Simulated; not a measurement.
# Na4O8Ga4, PBE: a self-consistent calculation at fixed positions

Program: an electronic-structure code (development build), plane waves with its own PAW datasets. The cell is strained, with displaced atoms. It was generated, and needn't be a real material.

## Input

Lengths are in Å, energies in eV and positions fractional. Keys for the starting density, mixing and convergence are left out.

```yaml
crystal:
  lattice:
    - [5.399667, 0.012636, -0.000986]
    - [0.016562, 7.013757, 0.008154]
    - [-0.00095, 0.005995, 5.1787]
  atoms:
    - { symbol: Na, position: [0.573555, 0.900585, 0.014162] }
    - { symbol: Na, position: [0.443413, 0.109275, 0.514985] }
    - { symbol: Na, position: [0.943749, 0.355859, 0.524636] }
    - { symbol: Na, position: [0.070785, 0.641141, 0.012628] }
    - { symbol: O, position: [0.422436, 0.160815, 0.112192] }
    - { symbol: O, position: [0.581399, 0.840282, 0.595459] }
    - { symbol: O, position: [0.112394, 0.683838, 0.569532] }
    - { symbol: O, position: [0.885961, 0.33597, 0.112041] }
    - { symbol: O, position: [0.92675, 0.927549, 0.149693] }
    - { symbol: O, position: [0.035887, 0.092007, 0.657962] }
    - { symbol: O, position: [0.559554, 0.429762, 0.647991] }
    - { symbol: O, position: [0.447131, 0.567806, 0.160308] }
    - { symbol: Ga, position: [0.044994, 0.124034, 0.008725] }
    - { symbol: Ga, position: [0.967383, 0.858917, 0.526062] }
    - { symbol: Ga, position: [0.44396, 0.618958, 0.486328] }
    - { symbol: Ga, position: [0.553834, 0.377469, 0.964405] }
kpoints:
  mp_grid: { grid: [4, 3, 4], shift: [0.5, 0.0, 0.0] }
magnetization:
  spin_polarized: false
scf:
  occupations: { method: fermi_dirac, width: 0.0512 }
  lower_state_search: "off"
hamiltonian:
  pseudopotentials: { kind: paw }
  xc: pbe
basis:
  ecutwfc: 420
```

## Result

- Free energy: -25621.3538 eV per cell, -1601.3346 eV per atom (its zero depends on the PAW datasets)
- Energy extrapolated to zero smearing: -25621.3538 eV per cell
- Valence electrons: 136
- k-points at the start of the run: 24
- Spin: not polarised

Electrons near each atom are the smooth valence density's integral over a sphere (radii in Å: Na 1.40, O 0.95, Ga 1.40). The spheres may overlap, only waves up to 11 Å⁻¹ are summed, and the values aren't ionic charges.

| Atom | Electrons |
|---|---|
| Na 1 | 8.76 |
| Na 2 | 8.65 |
| Na 3 | 8.69 |
| Na 4 | 8.50 |
| O 5 | 5.71 |
| O 6 | 5.73 |
| O 7 | 6.07 |
| O 8 | 5.74 |
| O 9 | 5.84 |
| O 10 | 5.80 |
| O 11 | 5.95 |
| O 12 | 5.86 |
| Ga 13 | 13.69 |
| Ga 14 | 14.34 |
| Ga 15 | 14.15 |
| Ga 16 | 13.86 |

Long-wave Fourier components of the smooth valence density, as the integral over the cell of the density times exp(-iG·r), in electrons:

| h k l | d, Å | Re | Im |
|---|---|---|---|
| 0 1 0 | 7.014 | 2.01 | -0.28 |
| 1 0 0 | 5.400 | -0.76 | 0.82 |
| 0 0 1 | 5.179 | -1.22 | 1.39 |
| 1 1 0 | 4.288 | 21.1 | 2.07 |
| 1 -1 0 | 4.269 | 13.5 | 0.31 |
| 0 1 1 | 4.171 | 1.80 | -17.9 |
| 0 1 -1 | 4.162 | 1.52 | -18.2 |
| 1 0 -1 | 3.738 | 1.22 | 3.07 |
| 1 0 1 | 3.737 | -1.01 | 4.15 |
| 0 2 0 | 3.507 | 1.25 | -0.24 |
| 1 1 1 | 3.305 | 1.01 | 2.51 |
| 1 1 -1 | 3.301 | -2.11 | -1.43 |
| 1 -1 -1 | 3.297 | -2.98 | -3.94 |
| 1 -1 1 | 3.291 | 5.86 | -0.66 |

This state isn't known to be the ground state.
